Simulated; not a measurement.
# CoF3Tl, r2SCAN +U: a self-consistent calculation at fixed positions

Program: an electronic-structure code (development build), plane waves with its own PAW datasets. The cell is a known structure type with other elements put in, at an estimated volume. It was generated, and needn't be a real material.

## Input

Lengths are in Å, energies in eV and positions fractional. Keys for the starting density, mixing and convergence are left out.

```yaml
crystal:
  lattice:
    - [4.13878336, 0.0, 0.0]
    - [0.0, 4.13878336, 0.0]
    - [0.0, 0.0, 4.13878336]
  atoms:
    - { symbol: Co, position: [0.0, 0.0, 0.0], spin: 3.0 }
    - { symbol: F, position: [0.5, 0.0, 0.0] }
    - { symbol: F, position: [0.0, 0.5, 0.0] }
    - { symbol: F, position: [0.0, 0.0, 0.5] }
    - { symbol: Tl, position: [0.5, 0.5, 0.5] }
kpoints:
  mp_grid: { grid: [4, 4, 4], shift: [0.5, 0.5, 0.5] }
magnetization:
  spin_polarized: true
scf:
  occupations: { method: fermi_dirac }
hamiltonian:
  pseudopotentials: { kind: paw }
  xc: r2scan
  hubbard:
    projectors: all-electron-ortho-atomic
    sites: [{ species: Co, l: d, u_eff: 4.06 }]
basis:
  ecutwfc: 500
```

## Result

- Free energy: -19020.9349 eV per cell, -3804.1870 eV per atom (its zero depends on the PAW datasets)
- Energy extrapolated to zero smearing: -19020.9349 eV per cell
- Valence electrons: 51
- k-points at the start of the run: 32 (the crystal's symmetry wasn't imposed)
- Spin: collinear
- Total spin moment of the cell: about 3.0 μB

Electrons near each atom are the smooth valence density's integral over a sphere (radii in Å: Co 1.39, F 0.96, Tl 1.40). The spheres may overlap, only waves up to 11 Å⁻¹ are summed, and the values aren't ionic charges. The spin moments are the program's own, from other spheres that don't overlap.

| Atom | Electrons | Spin moment, μB |
|---|---|---|
| Co 1 | 16.20 | 2.69 |
| F 2 | 6.74 | 0.04 |
| F 3 | 6.74 | 0.04 |
| F 4 | 6.74 | 0.04 |
| Tl 5 | 11.14 | 0.00 |

Eigenvalues of the Hubbard occupation matrices (spin up; spin down):

- Co 1 3d: 1.00 1.00 1.00 1.00 1.00; 0.02 0.07 0.07 1.00 1.00

Long-wave Fourier components of the smooth valence density, as its integral over the cell times exp(-iG·r), in electrons:

| h k l | d, Å | Re | Im |
|---|---|---|---|
| 0 0 1 | 4.139 | 11.2 | 0.00 |
| 0 1 0 | 4.139 | 11.2 | 0.00 |
| 1 0 0 | 4.139 | 11.2 | 0.00 |
| 0 1 1 | 2.927 | 13.5 | 0.00 |
| 0 1 -1 | 2.927 | 13.6 | 0.00 |
| 1 0 1 | 2.927 | 13.5 | 0.00 |
| 1 0 -1 | 2.927 | 13.6 | 0.00 |
| 1 1 0 | 2.927 | 13.6 | 0.00 |
| 1 -1 0 | 2.927 | 13.5 | 0.00 |
| 1 1 1 | 2.389 | -8.55 | 0.00 |
| 1 1 -1 | 2.389 | -8.52 | 0.00 |
| 1 -1 1 | 2.389 | -8.55 | 0.00 |
| 1 -1 -1 | 2.389 | -8.55 | 0.00 |
| 0 0 2 | 2.069 | 26.5 | 0.00 |

This state isn't known to be the ground state.
